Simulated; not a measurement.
# Se4Tl2Ni4, a composed functional +U: a self-consistent calculation at fixed positions

Program: an electronic-structure code (development build), plane waves with its own PAW datasets. The cell is a slab in vacuum. It was generated, and needn't be a real material.

## Input

Lengths are in Å, energies in eV and positions fractional. Keys for the starting density, mixing and convergence are left out.

```yaml
crystal:
  lattice:
    - [8.975839, 0.0, 0.0]
    - [0.845404, 3.90893, 0.0]
    - [0.0, 0.0, 21.49577726]
  atoms:
    - { symbol: Se, position: [0.144132, 0.484494, 0.42406665] }
    - { symbol: Se, position: [0.866784, 0.729351, 0.55547825] }
    - { symbol: Se, position: [0.537658, 0.772164, 0.44263887] }
    - { symbol: Se, position: [0.257175, 0.037878, 0.5791513] }
    - { symbol: Tl, position: [0.855153, 0.103316, 0.42778941] }
    - { symbol: Tl, position: [0.542284, 0.35118, 0.57358249] }
    - { symbol: Ni, position: [0.426259, 0.323511, 0.3954265], spin: 2.0 }
    - { symbol: Ni, position: [0.132071, 0.519138, 0.54165551], spin: 2.0 }
    - { symbol: Ni, position: [0.266442, 0.898608, 0.4618244], spin: 2.0 }
    - { symbol: Ni, position: [0.991827, 0.152618, 0.6045735], spin: 2.0 }
kpoints:
  mp_grid: { grid: [2, 5, 1], shift: [0.5, 0.0, 0.0] }
magnetization:
  spin_polarized: true
scf:
  occupations: { method: fermi_dirac }
hamiltonian:
  pseudopotentials: { kind: paw }
  xc: { exchange: rpbe, correlation: pbe }
  hubbard:
    projectors: all-electron-ortho-atomic
    sites: [{ species: Ni, l: d, u_eff: 1.58 }]
efield:
  axis: 3
  dipole_correction: true
basis:
  ecutwfc: 420
```

## Result

- Free energy: -68195.3886 eV per cell, -6819.5389 eV per atom (its zero depends on the PAW datasets)
- Energy extrapolated to zero smearing: -68195.2615 eV per cell
- Valence electrons: 162
- k-points at the start of the run: 5
- Spin: collinear
- Total spin moment of the cell: about 4.1 μB

Electrons near each atom are the smooth valence density's integral over a sphere (radii in Å: Se 1.40, Tl 1.40, Ni 1.38). The spheres may overlap, only waves up to 11 Å⁻¹ are summed, and the values aren't ionic charges. The spin moments are the program's own, from other spheres that don't overlap.

| Atom | Electrons | Spin moment, μB |
|---|---|---|
| Se 1 | 15.07 | 0.11 |
| Se 2 | 15.03 | 0.10 |
| Se 3 | 15.03 | 0.07 |
| Se 4 | 15.18 | 0.10 |
| Tl 5 | 11.16 | 0.02 |
| Tl 6 | 11.14 | 0.02 |
| Ni 7 | 17.26 | 0.88 |
| Ni 8 | 17.77 | 0.67 |
| Ni 9 | 17.57 | 0.67 |
| Ni 10 | 17.33 | 0.91 |

Long-wave Fourier components of the smooth valence density, as the integral over the cell of the density times exp(-iG·r), in electrons:

| h k l | d, Å | Re | Im |
|---|---|---|---|
| 0 0 1 | 21.496 | -144 | 0.58 |
| 0 0 2 | 10.748 | 95.5 | -0.87 |
| 1 0 0 | 8.773 | 11.7 | -36.7 |
| 1 0 1 | 8.123 | -14.9 | 52.4 |
| 1 0 -1 | 8.123 | -6.54 | 14.0 |
| 0 0 3 | 7.165 | -33.7 | 0.72 |
| 1 0 2 | 6.796 | 15.1 | -55.1 |
| 1 0 -2 | 6.796 | 1.30 | 7.33 |
| 1 0 3 | 5.550 | -12.3 | 44.3 |
| 1 0 -3 | 5.550 | 2.61 | -20.5 |
| 0 0 4 | 5.374 | -22.2 | -0.17 |
| 1 0 4 | 4.582 | 7.63 | -25.0 |
| 1 0 -4 | 4.582 | -4.62 | 23.1 |
| 2 0 0 | 4.386 | 7.98 | 1.47 |

This state isn't known to be the ground state.
